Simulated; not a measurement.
# Cu2ZnPtS4, a composed functional: a self-consistent calculation at fixed positions

Program: an electronic-structure code (development build), plane waves with its own PAW datasets. The cell is a known structure type with other elements put in, then strained and with its atoms displaced. It was generated, and needn't be a real material.

## Input

Lengths are in Å, energies in eV and positions fractional. Keys for the starting density, mixing and convergence are left out.

```yaml
crystal:
  lattice:
    - [0.011635, 5.360056, 0.009962]
    - [5.456765, 0.011635, -0.002864]
    - [2.737059, 2.675901, -5.361634]
  atoms:
    - { symbol: Cu, position: [0.013982, 0.007283, 0.955511] }
    - { symbol: Cu, position: [0.771675, 0.27317, 0.490941] }
    - { symbol: Zn, position: [0.236717, 0.715858, 0.505869] }
    - { symbol: Pt, position: [0.503801, 0.477968, 0.014835] }
    - { symbol: S, position: [0.336572, 0.887274, 0.779429] }
    - { symbol: S, position: [0.085335, 0.133791, 0.263978] }
    - { symbol: S, position: [0.907611, 0.328582, 0.750958] }
    - { symbol: S, position: [0.607087, 0.588939, 0.290599] }
kpoints:
  mp_grid: { grid: [4, 4, 4], shift: [0.5, 0.5, 0.5] }
magnetization:
  spin_polarized: false
scf:
  occupations: { method: fermi_dirac }
  lower_state_search: "off"
hamiltonian:
  pseudopotentials: { kind: paw }
  xc: { exchange: { rpbe: 0.6, b88: 0.4 }, correlation: lyp }
basis:
  ecutwfc: 420
```

## Result

- Free energy: -32750.9196 eV per cell, -4093.8650 eV per atom (its zero depends on the PAW datasets)
- Energy extrapolated to zero smearing: -32750.8324 eV per cell
- Valence electrons: 92
- k-points at the start of the run: 32
- Spin: not polarised

Electrons near each atom are the smooth valence density's integral over a sphere (radii in Å: Cu 1.40, Zn 1.40, Pt 1.40, S 1.32). The spheres may overlap, only waves up to 11 Å⁻¹ are summed, and the values aren't ionic charges.

| Atom | Electrons |
|---|---|
| Cu 1 | 19.30 |
| Cu 2 | 18.97 |
| Zn 3 | 11.39 |
| Pt 4 | 16.86 |
| S 5 | 5.60 |
| S 6 | 5.44 |
| S 7 | 5.73 |
| S 8 | 5.53 |

Long-wave Fourier components of the smooth valence density, as its integral over the cell times exp(-iG·r), in electrons:

| h k l | d, Å | Re | Im |
|---|---|---|---|
| 0 0 1 | 5.365 | 3.28 | 2.85 |
| 0 1 1 | 4.866 | 6.49 | 12.2 |
| 0 1 0 | 4.862 | -1.71 | -11.5 |
| 1 0 0 | 4.802 | 7.14 | 4.59 |
| 1 0 1 | 4.788 | 2.17 | -1.95 |
| 1 1 1 | 3.832 | 4.11 | 3.25 |
| 1 -1 0 | 3.816 | 3.81 | -0.41 |
| 1 1 0 | 3.121 | 50.3 | -13.2 |
| 1 1 2 | 3.115 | 48.3 | 15.8 |
| 1 -1 -1 | 3.114 | 46.9 | 3.26 |
| 1 -1 1 | 3.104 | 46.9 | -10.3 |
| 0 1 2 | 2.993 | -1.07 | 2.86 |
| 0 1 -1 | 2.990 | 9.00 | -2.07 |
| 1 0 -1 | 2.980 | -1.93 | -13.2 |

This state isn't known to be the ground state.
